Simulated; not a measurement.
# SrP2Cu4, PBE: a self-consistent calculation at fixed positions

Program: an electronic-structure code (development build), plane waves with its own PAW datasets. The cell is a known structure type with other elements put in, then strained and with its atoms displaced. It was generated, and needn't be a real material.

## Input

Lengths are in Å, energies in eV and positions fractional. Keys for the starting density, mixing and convergence are left out.

```yaml
crystal:
  lattice:
    - [2.01403, 3.498974, 0.054113]
    - [-1.982348, 3.480682, -0.003972]
    - [0.097474, -2.272708, 7.711185]
  atoms:
    - { symbol: Sr, position: [0.018891, 0.010548, 0.022588] }
    - { symbol: P, position: [0.277076, 0.262609, 0.756206] }
    - { symbol: P, position: [0.701895, 0.753835, 0.252018] }
    - { symbol: Cu, position: [0.136983, 0.167444, 0.429487] }
    - { symbol: Cu, position: [0.91924, 0.81044, 0.567882] }
    - { symbol: Cu, position: [0.372796, 0.532812, 0.320551] }
    - { symbol: Cu, position: [0.509452, 0.515924, 0.661079] }
kpoints:
  mp_grid: { grid: [5, 5, 3], shift: [0.5, 0.5, 0.0] }
magnetization:
  spin_polarized: false
scf:
  occupations: { method: fermi_dirac }
  lower_state_search: "off"
hamiltonian:
  pseudopotentials: { kind: paw }
  xc: pbe
basis:
  ecutwfc: 420
```

## Result

- Free energy: -31557.3568 eV per cell, -4508.1938 eV per atom (its zero depends on the PAW datasets)
- Energy extrapolated to zero smearing: -31557.3316 eV per cell
- Valence electrons: 96
- k-points at the start of the run: 38
- Spin: not polarised

Electrons near each atom are the smooth valence density's integral over a sphere (radii in Å: Sr 1.40, P 1.39, Cu 1.40). The spheres may overlap, only waves up to 11 Å⁻¹ are summed, and the values aren't ionic charges.

| Atom | Electrons |
|---|---|
| Sr 1 | 8.18 |
| P 2 | 4.83 |
| P 3 | 4.88 |
| Cu 4 | 18.86 |
| Cu 5 | 18.93 |
| Cu 6 | 19.04 |
| Cu 7 | 19.13 |

Long-wave Fourier components of the smooth valence density, as its integral over the cell times exp(-iG·r), in electrons:

| h k l | d, Å | Re | Im |
|---|---|---|---|
| 0 0 1 | 7.725 | -41.6 | -2.50 |
| 0 0 2 | 3.862 | 3.74 | -3.06 |
| 1 0 0 | 3.458 | 1.68 | -15.1 |
| 1 1 -1 | 3.443 | 2.20 | -6.17 |
| 0 1 0 | 3.408 | -11.8 | 5.27 |
| 1 1 0 | 3.354 | 21.5 | 5.85 |
| 0 1 -1 | 3.326 | 13.2 | -2.26 |
| 1 0 -1 | 3.305 | 11.0 | 9.67 |
| 1 0 1 | 3.026 | -18.0 | 4.62 |
| 1 1 -2 | 2.971 | -23.3 | 3.33 |
| 0 1 1 | 2.944 | 0.74 | -4.40 |
| 1 1 1 | 2.807 | -5.91 | -1.77 |
| 0 1 -2 | 2.793 | 8.41 | -4.07 |
| 1 0 -2 | 2.742 | 8.87 | 1.60 |

This state isn't known to be the ground state.
